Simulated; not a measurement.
# Mg6Li2Eu2, PBE +U: a self-consistent calculation at fixed positions

Program: an electronic-structure code (development build), plane waves with its own PAW datasets. The cell is a known structure type with other elements put in, at an estimated volume. It was generated, and needn't be a real material.

## Input

Lengths are in Å, energies in eV and positions fractional. Keys for the starting density, mixing and convergence are left out.

```yaml
crystal:
  lattice:
    - [4.26000818, 0.0, 0.0]
    - [0.0, 8.52001637, 0.0]
    - [0.0, 0.0, 4.26000818]
  atoms:
    - { symbol: Mg, position: [0.5, 0.0, 0.0] }
    - { symbol: Mg, position: [0.5, 0.5, 0.0] }
    - { symbol: Mg, position: [0.0, 0.25, 0.0] }
    - { symbol: Mg, position: [0.0, 0.75, 0.0] }
    - { symbol: Mg, position: [0.0, 0.0, 0.5] }
    - { symbol: Mg, position: [0.0, 0.5, 0.5] }
    - { symbol: Li, position: [0.0, 0.0, 0.0] }
    - { symbol: Li, position: [0.0, 0.5, 0.0] }
    - { symbol: Eu, position: [0.5, 0.25, 0.5], spin: 7.0 }
    - { symbol: Eu, position: [0.5, 0.75, 0.5], spin: 7.0 }
kpoints:
  mp_grid: { grid: [4, 2, 4], shift: [0.0, 0.0, 0.0] }
magnetization:
  spin_polarized: true
scf:
  occupations: { method: fermi_dirac }
  lower_state_search: "off"
hamiltonian:
  pseudopotentials: { kind: paw }
  xc: pbe
  hubbard:
    projectors: all-electron-ortho-atomic
    sites: [{ species: Eu, l: f, u_eff: 4.27 }]
basis:
  ecutwfc: 420
```

## Result

- Free energy: -29475.6644 eV per cell, -2947.5664 eV per atom (its zero depends on the PAW datasets)
- Energy extrapolated to zero smearing: -29475.5497 eV per cell
- Valence electrons: 100
- k-points at the start of the run: 12
- Spin: collinear
- Total spin moment of the cell: about 15.1 μB

Electrons near each atom are the smooth valence density's integral over a sphere (radii in Å: Mg 1.40, Li 1.40, Eu 1.40). The spheres may overlap, only waves up to 11 Å⁻¹ are summed, and the values aren't ionic charges. The spin moments are the program's own, from other spheres that don't overlap.

| Atom | Electrons | Spin moment, μB |
|---|---|---|
| Mg 1 | 9.37 | 0.01 |
| Mg 2 | 9.37 | 0.01 |
| Mg 3 | 9.36 | 0.01 |
| Mg 4 | 9.36 | 0.01 |
| Mg 5 | 9.37 | 0.01 |
| Mg 6 | 9.37 | 0.01 |
| Li 7 | 3.87 | -0.04 |
| Li 8 | 3.87 | -0.04 |
| Eu 9 | 15.10 | 6.92 |
| Eu 10 | 15.10 | 6.92 |

Long-wave Fourier components of the smooth valence density, as its integral over the cell times exp(-iG·r), in electrons:

| h k l | d, Å | Re | Im |
|---|---|---|---|
| 0 2 0 | 4.260 | -3.92 | 0.00 |
| 0 0 1 | 4.260 | -3.92 | 0.00 |
| 1 0 0 | 4.260 | -3.92 | 0.00 |
| 0 2 1 | 3.012 | 9.17 | 0.00 |
| 0 2 -1 | 3.012 | 9.17 | 0.00 |
| 1 2 0 | 3.012 | 9.17 | 0.00 |
| 1 -2 0 | 3.012 | 9.17 | 0.00 |
| 1 0 1 | 3.012 | 9.17 | 0.00 |
| 1 0 -1 | 3.012 | 9.17 | 0.00 |
| 1 2 1 | 2.459 | -51.2 | 0.00 |
| 1 2 -1 | 2.459 | -51.2 | 0.00 |
| 1 -2 1 | 2.459 | -51.2 | 0.00 |
| 1 -2 -1 | 2.459 | -51.2 | 0.00 |
| 0 4 0 | 2.130 | 51.8 | 0.00 |

This state isn't known to be the ground state.
